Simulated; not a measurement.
# Zn2Te6Fe2, a composed functional: a self-consistent calculation at fixed positions

Program: an electronic-structure code (development build), plane waves with its own PAW datasets. The cell is a known structure type with other elements put in, at an estimated volume. It was generated, and needn't be a real material.

## Input

Lengths are in Å, energies in eV and positions fractional. Keys for the starting density, mixing and convergence are left out.

```yaml
crystal:
  lattice:
    - [7.326621, 0.0, 0.0]
    - [0.0, 3.585662, 0.0]
    - [-3.235415, 0.0, 9.311783]
  atoms:
    - { symbol: Zn, position: [0.3339, 0.3443, 0.30055] }
    - { symbol: Zn, position: [0.6661, 0.8443, 0.69945] }
    - { symbol: Te, position: [0.9392, 0.362, 0.1864] }
    - { symbol: Te, position: [0.0608, 0.862, 0.8136] }
    - { symbol: Te, position: [0.4835, 0.863, 0.1588] }
    - { symbol: Te, position: [0.5165, 0.363, 0.8412] }
    - { symbol: Te, position: [0.7177, 0.367, 0.497] }
    - { symbol: Te, position: [0.2823, 0.867, 0.503] }
    - { symbol: Fe, position: [0.1151, 0.863, 0.0891] }
    - { symbol: Fe, position: [0.8849, 0.363, 0.9109] }
kpoints:
  mp_grid: { grid: [3, 5, 2], shift: [0.5, 0.5, 0.0] }
magnetization:
  spin_polarized: false
scf:
  occupations: { method: fermi_dirac }
  lower_state_search: "off"
hamiltonian:
  pseudopotentials: { kind: paw }
  xc: { exchange: rpw86, correlation: pbe }
basis:
  ecutwfc: 420
```

## Result

- Free energy: -57895.1687 eV per cell, -5789.5169 eV per atom (its zero depends on the PAW datasets)
- Energy extrapolated to zero smearing: -57894.9868 eV per cell
- Valence electrons: 152
- k-points at the start of the run: 12
- Spin: not polarised

Electrons near each atom are the smooth valence density's integral over a sphere (radii in Å: Zn 1.40, Te 1.40, Fe 1.40). The spheres may overlap, only waves up to 11 Å⁻¹ are summed, and the values aren't ionic charges.

| Atom | Electrons |
|---|---|
| Zn 1 | 11.37 |
| Zn 2 | 11.37 |
| Te 3 | 14.14 |
| Te 4 | 14.14 |
| Te 5 | 14.09 |
| Te 6 | 14.09 |
| Te 7 | 14.01 |
| Te 8 | 14.01 |
| Fe 9 | 15.75 |
| Fe 10 | 15.75 |

Long-wave Fourier components of the smooth valence density, as its integral over the cell times exp(-iG·r), in electrons:

| h k l | d, Å | Re | Im |
|---|---|---|---|
| 0 0 1 | 9.312 | 16.8 | 0.00 |
| 1 0 0 | 6.921 | 3.60 | 0.00 |
| 1 0 -1 | 6.708 | 43.6 | 0.00 |
| 1 0 1 | 4.845 | 1.83 | 0.00 |
| 0 0 2 | 4.656 | -6.84 | 0.00 |
| 1 0 -2 | 4.630 | 9.01 | 0.00 |
| 2 0 -1 | 3.659 | 23.7 | 0.00 |
| 2 0 0 | 3.460 | 10.6 | 0.00 |
| 1 0 2 | 3.383 | 3.63 | 0.00 |
| 2 0 -2 | 3.354 | -12.3 | 0.00 |
| 0 1 1 | 3.346 | -5.85 | 2.25 |
| 0 1 -1 | 3.346 | 5.85 | -2.25 |
| 1 0 -3 | 3.260 | 6.13 | 0.00 |
| 1 1 0 | 3.184 | 20.9 | -20.9 |

This state isn't known to be the ground state.
